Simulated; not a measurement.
# ScMn4Mg8, PBE: a self-consistent calculation at fixed positions

Program: an electronic-structure code (development build), plane waves with its own PAW datasets. The cell is a known structure type with other elements put in, then strained and with its atoms displaced. It was generated, and needn't be a real material.

## Input

Lengths are in Å, energies in eV and positions fractional. Keys for the starting density, mixing and convergence are left out.

```yaml
crystal:
  lattice:
    - [0.006943, 0.012872, 5.332857]
    - [4.524195, -4.508009, 2.661291]
    - [4.490729, 4.481487, -2.649259]
  atoms:
    - { symbol: Sc, position: [0.994436, 0.031788, 0.052083] }
    - { symbol: Mn, position: [0.46468, 0.042526, 0.492175] }
    - { symbol: Mn, position: [0.496598, 0.518433, 0.97737] }
    - { symbol: Mn, position: [0.060989, 0.001245, 0.499462] }
    - { symbol: Mn, position: [0.04295, 0.523534, 0.966342] }
    - { symbol: Mg, position: [0.525432, 0.807811, 0.750438] }
    - { symbol: Mg, position: [0.327887, 0.240823, 0.799286] }
    - { symbol: Mg, position: [0.50813, 0.181594, 0.197282] }
    - { symbol: Mg, position: [0.661631, 0.825023, 0.154922] }
    - { symbol: Mg, position: [0.035275, 0.338455, 0.334214] }
    - { symbol: Mg, position: [0.378929, 0.61726, 0.372936] }
    - { symbol: Mg, position: [0.956816, 0.645458, 0.600565] }
    - { symbol: Mg, position: [0.627234, 0.305448, 0.633041] }
kpoints:
  mp_grid: { grid: [4, 3, 3], shift: [0.5, 0.0, 0.0] }
magnetization:
  spin_polarized: false
scf:
  occupations: { method: fermi_dirac }
  lower_state_search: "off"
hamiltonian:
  pseudopotentials: { kind: paw }
  xc: pbe
basis:
  ecutwfc: 420
```

## Result

- Free energy: -33112.2454 eV per cell, -2547.0958 eV per atom (its zero depends on the PAW datasets)
- Energy extrapolated to zero smearing: -33111.9784 eV per cell
- Valence electrons: 151
- k-points at the start of the run: 18
- Spin: not polarised

Electrons near each atom are the smooth valence density's integral over a sphere (radii in Å: Sc 1.40, Mn 1.40, Mg 1.40). The spheres may overlap, only waves up to 11 Å⁻¹ are summed, and the values aren't ionic charges.

| Atom | Electrons |
|---|---|
| Sc 1 | 9.46 |
| Mn 2 | 14.85 |
| Mn 3 | 14.46 |
| Mn 4 | 14.55 |
| Mn 5 | 14.48 |
| Mg 6 | 9.45 |
| Mg 7 | 9.54 |
| Mg 8 | 9.43 |
| Mg 9 | 9.28 |
| Mg 10 | 9.32 |
| Mg 11 | 9.09 |
| Mg 12 | 9.13 |
| Mg 13 | 9.38 |

Long-wave Fourier components of the smooth valence density, as its integral over the cell times exp(-iG·r), in electrons:

| h k l | d, Å | Re | Im |
|---|---|---|---|
| 0 1 0 | 6.389 | 0.65 | -5.76 |
| 0 0 1 | 6.351 | -4.88 | 0.47 |
| 1 0 0 | 4.598 | -13.5 | -8.89 |
| 1 1 0 | 4.595 | -11.5 | 4.39 |
| 1 0 -1 | 4.585 | -2.15 | 9.41 |
| 1 1 -1 | 4.578 | 0.54 | 10.1 |
| 0 1 1 | 4.507 | -28.4 | -3.66 |
| 0 1 -1 | 4.501 | -23.6 | 11.6 |
| 1 -1 0 | 3.224 | 4.34 | -0.83 |
| 1 2 0 | 3.220 | 7.47 | -9.91 |
| 1 -1 -1 | 3.220 | -1.46 | 15.2 |
| 1 1 1 | 3.218 | -2.25 | 2.79 |
| 1 0 1 | 3.217 | -0.42 | 1.15 |
| 1 2 -1 | 3.213 | -8.36 | -10.6 |

This state isn't known to be the ground state.
